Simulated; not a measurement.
# I2Na2O4F3, PBE: a self-consistent calculation at fixed positions

Program: an electronic-structure code (development build), plane waves with its own PAW datasets. The cell is a crystal's, with a point defect. It was generated, and needn't be a real material.

## Input

Lengths are in Å, energies in eV and positions fractional. Keys for the starting density, mixing and convergence are left out.

```yaml
crystal:
  lattice:
    - [3.485458, 3.660247, 0.006756]
    - [3.484043, -3.658899, -0.000535]
    - [-0.0066, -0.007368, -7.39857]
  atoms:
    - { symbol: I, position: [0.524995, 0.445978, 0.72981] }
    - { symbol: I, position: [0.465715, 0.551781, 0.270119] }
    - { symbol: Na, position: [0.982001, 0.995228, 0.995761] }
    - { symbol: Na, position: [0.990271, 0.951624, 0.479893] }
    - { symbol: O, position: [0.676285, 0.293579, 0.910682] }
    - { symbol: O, position: [0.296336, 0.714472, 0.46296] }
    - { symbol: O, position: [0.340441, 0.656567, 0.058559] }
    - { symbol: O, position: [0.635798, 0.346849, 0.517351] }
    - { symbol: F, position: [0.243723, 0.148163, 0.765025] }
    - { symbol: F, position: [0.188849, 0.224368, 0.249471] }
    - { symbol: F, position: [0.847373, 0.729725, 0.745149] }
kpoints:
  mp_grid: { grid: [4, 4, 3], shift: [0.5, 0.0, 0.5] }
magnetization:
  spin_polarized: false
scf:
  occupations: { method: fermi_dirac }
  lower_state_search: "off"
hamiltonian:
  pseudopotentials: { kind: paw }
  xc: pbe
basis:
  ecutwfc: 420
```

## Result

- Free energy: -22686.8541 eV per cell, -2062.4413 eV per atom (its zero depends on the PAW datasets)
- Energy extrapolated to zero smearing: -22686.7949 eV per cell
- Valence electrons: 97
- k-points at the start of the run: 24
- Spin: not polarised

Electrons near each atom are the smooth valence density's integral over a sphere (radii in Å: I 1.40, Na 1.40, O 0.95, F 0.96). The spheres may overlap, only waves up to 11 Å⁻¹ are summed, and the values aren't ionic charges.

| Atom | Electrons |
|---|---|
| I 1 | 16.08 |
| I 2 | 15.72 |
| Na 3 | 8.28 |
| Na 4 | 8.44 |
| O 5 | 5.79 |
| O 6 | 5.68 |
| O 7 | 5.73 |
| O 8 | 5.82 |
| F 9 | 6.70 |
| F 10 | 6.69 |
| F 11 | 6.69 |

Long-wave Fourier components of the smooth valence density, as its integral over the cell times exp(-iG·r), in electrons:

| h k l | d, Å | Re | Im |
|---|---|---|---|
| 0 0 1 | 7.399 | -4.32 | 6.17 |
| 1 0 0 | 5.048 | -15.0 | -7.54 |
| 0 1 0 | 5.046 | -14.9 | -2.57 |
| 1 0 -1 | 4.175 | 18.1 | 0.03 |
| 0 1 1 | 4.169 | 10.6 | -2.04 |
| 0 1 -1 | 4.169 | -2.84 | -5.20 |
| 1 0 1 | 4.165 | -11.6 | 1.07 |
| 0 0 2 | 3.699 | -10.6 | 5.33 |
| 1 -1 0 | 3.660 | 37.6 | -7.89 |
| 1 1 0 | 3.485 | 39.8 | 1.31 |
| 1 -1 -1 | 3.283 | -24.0 | 3.19 |
| 1 -1 1 | 3.278 | 21.2 | 8.04 |
| 1 1 -1 | 3.155 | 2.11 | 3.69 |
| 1 1 1 | 3.150 | -8.76 | -6.34 |

This state isn't known to be the ground state.
